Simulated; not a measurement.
# LuAl8Fe4, r2SCAN +U: a self-consistent calculation at fixed positions

Program: an electronic-structure code (development build), plane waves with its own PAW datasets. The cell is a slab in vacuum. It was generated, and needn't be a real material.

## Input

Lengths are in Å, energies in eV and positions fractional. Keys for the starting density, mixing and convergence are left out.

```yaml
crystal:
  lattice:
    - [6.752961, 0.0, 0.0]
    - [-2.011396, 4.722712, 0.0]
    - [0.0, 0.0, 17.580714]
  atoms:
    - { symbol: Lu, position: [0.987319, 0.370005, 0.255202] }
    - { symbol: Al, position: [0.770953, 0.752963, 0.181801] }
    - { symbol: Al, position: [0.745186, 0.790169, 0.331955] }
    - { symbol: Al, position: [0.182864, 0.991943, 0.330734] }
    - { symbol: Al, position: [0.212697, 0.989588, 0.180449] }
    - { symbol: Al, position: [0.337759, 0.028168, 0.026061] }
    - { symbol: Al, position: [0.336598, 0.538894, 0.132691] }
    - { symbol: Al, position: [0.655202, 0.202735, 0.132731] }
    - { symbol: Al, position: [0.657058, 0.675423, 0.021622] }
    - { symbol: Fe, position: [0.476824, 0.876124, 0.254999] }
    - { symbol: Fe, position: [0.004004, 0.620991, 0.081388] }
    - { symbol: Fe, position: [0.496618, 0.393737, 0.256619] }
    - { symbol: Fe, position: [0.986862, 0.109022, 0.081929] }
kpoints:
  mp_grid: { grid: [3, 4, 1], shift: [0.0, 0.0, 0.0] }
magnetization:
  spin_polarized: false
scf:
  occupations: { method: gaussian, width: 0.0213 }
  lower_state_search: "off"
hamiltonian:
  pseudopotentials: { kind: paw }
  xc: r2scan
  hubbard: { projectors: atomic, sites: [{ species: Fe, l: d, u_eff: 3.6 }] }
basis:
  ecutwfc: 500
```

## Result

- Free energy: -36991.2143 eV per cell, -2845.4780 eV per atom (its zero depends on the PAW datasets)
- Energy extrapolated to zero smearing: -36991.2133 eV per cell
- Valence electrons: 113
- k-points at the start of the run: 7
- Spin: not polarised

Electrons near each atom are the smooth valence density's integral over a sphere (radii in Å: Lu 1.40, Al 1.40, Fe 1.40). The spheres may overlap, only waves up to 11 Å⁻¹ are summed, and the values aren't ionic charges.

| Atom | Electrons |
|---|---|
| Lu 1 | 22.77 |
| Al 2 | 2.35 |
| Al 3 | 2.03 |
| Al 4 | 1.93 |
| Al 5 | 2.38 |
| Al 6 | 1.82 |
| Al 7 | 2.13 |
| Al 8 | 2.13 |
| Al 9 | 1.79 |
| Fe 10 | 15.75 |
| Fe 11 | 15.68 |
| Fe 12 | 15.75 |
| Fe 13 | 15.66 |

Eigenvalues of the Hubbard occupation matrices (for one spin):

- Fe 10 3d: 0.21 0.81 0.86 0.88 0.95
- Fe 11 3d: 0.16 0.77 0.88 0.92 0.94
- Fe 12 3d: 0.21 0.81 0.83 0.90 0.95
- Fe 13 3d: 0.22 0.72 0.89 0.92 0.94

Long-wave Fourier components of the smooth valence density, as its integral over the cell times exp(-iG·r), in electrons:

| h k l | d, Å | Re | Im |
|---|---|---|---|
| 0 0 1 | 17.581 | 34.7 | -87.1 |
| 0 0 2 | 8.790 | -39.9 | -28.5 |
| 1 0 0 | 6.213 | 19.6 | 0.30 |
| 0 0 3 | 5.860 | 6.56 | 19.2 |
| 1 0 1 | 5.858 | 22.0 | -6.16 |
| 1 0 -1 | 5.858 | 22.4 | 7.35 |
| 1 0 2 | 5.074 | 19.6 | -21.4 |
| 1 0 -2 | 5.074 | 18.6 | 23.3 |
| 1 -1 0 | 4.766 | -12.1 | 11.3 |
| 0 1 0 | 4.723 | -11.4 | -10.2 |
| 1 -1 1 | 4.600 | 12.3 | 12.0 |
| 1 -1 -1 | 4.600 | -12.0 | -13.7 |
| 0 1 1 | 4.561 | -10.4 | 13.9 |
| 0 1 -1 | 4.561 | 12.5 | -10.9 |

This state isn't known to be the ground state.
